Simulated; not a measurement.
# TiLi2O2, a composed functional: a self-consistent calculation at fixed positions

Program: an electronic-structure code (development build), plane waves with its own PAW datasets. The cell is a known structure type with other elements put in, at an estimated volume. It was generated, and needn't be a real material.

## Input

Lengths are in Å, energies in eV and positions fractional. Keys for the starting density, mixing and convergence are left out.

```yaml
crystal:
  lattice:
    - [0.0, 2.9741641, 0.0]
    - [3.73894832, 0.0, 0.0]
    - [1.86947466, 1.48708205, -4.67568477]
  atoms:
    - { symbol: Ti, position: [0.0, 0.0, 0.0], spin: 1.0 }
    - { symbol: Li, position: [0.265, 0.265, 0.47] }
    - { symbol: Li, position: [0.735, 0.735, 0.53] }
    - { symbol: O, position: [0.643, 0.143, 0.714] }
    - { symbol: O, position: [0.357, 0.857, 0.286] }
kpoints:
  mp_grid: { grid: [6, 5, 4], shift: [0, 0, 0] }
magnetization:
  spin_polarized: true
scf:
  occupations: { method: fermi_dirac }
hamiltonian:
  pseudopotentials: { kind: paw }
  xc: { exchange: pbesol, correlation: pbesol, exx: { coeff: 0.193 } }
basis:
  ecutwfc: 420
```

## Result

- Free energy: -4015.9056 eV per cell, -803.1811 eV per atom (its zero depends on the PAW datasets)
- Energy extrapolated to zero smearing: -4015.9008 eV per cell
- Valence electrons: 30
- k-points at the start of the run: 62
- Spin: collinear
- Total spin moment of the cell: about 0.8 μB

Electrons near each atom are the smooth valence density's integral over a sphere (radii in Å: Ti 1.40, Li 1.40, O 0.95). The spheres may overlap, only waves up to 11 Å⁻¹ are summed, and the values aren't ionic charges. The spin moments are the program's own, from other spheres that don't overlap.

| Atom | Electrons | Spin moment, μB |
|---|---|---|
| Ti 1 | 11.42 | 0.52 |
| Li 2 | 3.97 | 0.00 |
| Li 3 | 3.97 | 0.00 |
| O 4 | 5.78 | 0.00 |
| O 5 | 5.78 | 0.00 |

Long-wave Fourier components of the smooth valence density, as its integral over the cell times exp(-iG·r), in electrons:

| h k l | d, Å | Re | Im |
|---|---|---|---|
| 0 0 1 | 4.676 | 2.42 | 0.00 |
| 0 1 0 | 3.472 | 13.7 | 0.00 |
| 0 1 1 | 3.472 | 13.6 | 0.00 |
| 1 0 0 | 2.834 | 1.25 | 0.00 |
| 1 0 1 | 2.834 | 1.25 | 0.00 |
| 0 1 2 | 2.394 | -0.07 | 0.00 |
| 0 1 -1 | 2.394 | -0.06 | 0.00 |
| 0 0 2 | 2.338 | 2.23 | 0.00 |
| 1 -1 0 | 2.328 | 1.71 | 0.00 |
| 1 1 1 | 2.328 | 1.71 | 0.00 |
| 1 0 -1 | 2.152 | 12.3 | 0.00 |
| 1 0 2 | 2.152 | 12.3 | 0.00 |
| 1 1 0 | 2.084 | 3.52 | 0.00 |
| 1 1 2 | 2.084 | 3.48 | 0.00 |

This state isn't known to be the ground state.
